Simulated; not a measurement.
# Mo2NiSe4, r2SCAN: a self-consistent calculation at fixed positions

Program: an electronic-structure code (development build), plane waves with its own PAW datasets. The cell is a known structure type with other elements put in, then strained and with its atoms displaced. It was generated, and needn't be a real material.

## Input

Lengths are in Å, energies in eV and positions fractional. Keys for the starting density, mixing and convergence are left out.

```yaml
crystal:
  lattice:
    - [-0.086492, 5.672235, -0.04835]
    - [5.748861, -0.086492, 0.027538]
    - [2.805277, 2.838359, -5.440157]
  atoms:
    - { symbol: Mo, position: [0.787984, 0.26175, 0.51835] }
    - { symbol: Ni, position: [0.99321, 0.96281, 0.014848] }
    - { symbol: Se, position: [0.445524, 0.422178, 0.703264] }
    - { symbol: Se, position: [0.595979, 0.141083, 0.268221] }
    - { symbol: Se, position: [0.839775, 0.893207, 0.714672] }
    - { symbol: Se, position: [0.153126, 0.602988, 0.279395] }
    - { symbol: Mo, position: [0.488717, 0.477269, 0.006886] }
kpoints:
  mp_grid: { grid: [4, 4, 4], shift: [0.5, 0.0, 0.5] }
magnetization:
  spin_polarized: false
scf:
  occupations: { method: gaussian, width: 0.15 }
  lower_state_search: "off"
hamiltonian:
  pseudopotentials: { kind: paw }
  xc: r2scan
basis:
  ecutwfc: 500
```

## Result

- Free energy: -37690.5652 eV per cell, -5384.3665 eV per atom (its zero depends on the PAW datasets)
- Energy extrapolated to zero smearing: -37690.5313 eV per cell
- Valence electrons: 110
- k-points at the start of the run: 32
- Spin: not polarised

Electrons near each atom are the smooth valence density's integral over a sphere (radii in Å: Mo 1.40, Ni 1.38, Se 1.40). The spheres may overlap, only waves up to 11 Å⁻¹ are summed, and the values aren't ionic charges.

| Atom | Electrons |
|---|---|
| Mo 1 | 13.22 |
| Ni 2 | 17.05 |
| Se 3 | 15.38 |
| Se 4 | 15.14 |
| Se 5 | 15.53 |
| Se 6 | 15.37 |
| Mo 7 | 12.84 |

Long-wave Fourier components of the smooth valence density, as the integral over the cell of the density times exp(-iG·r), in electrons:

| h k l | d, Å | Re | Im |
|---|---|---|---|
| 0 0 1 | 5.429 | 5.01 | -1.34 |
| 0 1 0 | 5.099 | 0.25 | -9.20 |
| 1 0 1 | 5.061 | -7.07 | -13.2 |
| 0 1 1 | 5.060 | 4.61 | 12.7 |
| 1 0 0 | 4.992 | -1.36 | 14.1 |
| 1 -1 0 | 4.098 | 15.3 | 0.74 |
| 1 1 1 | 3.977 | 17.2 | 6.60 |
| 1 -1 1 | 3.301 | 25.9 | 35.4 |
| 1 -1 -1 | 3.242 | 29.9 | -45.5 |
| 1 1 2 | 3.216 | 27.2 | -44.6 |
| 1 1 0 | 3.200 | 35.2 | 45.3 |
| 0 1 -1 | 3.075 | 10.3 | 9.75 |
| 1 0 2 | 3.074 | 19.5 | 5.63 |
| 0 1 2 | 3.050 | 4.88 | -6.95 |

This state isn't known to be the ground state. Spin polarisation was switched off, and a magnetic state may lie much lower.
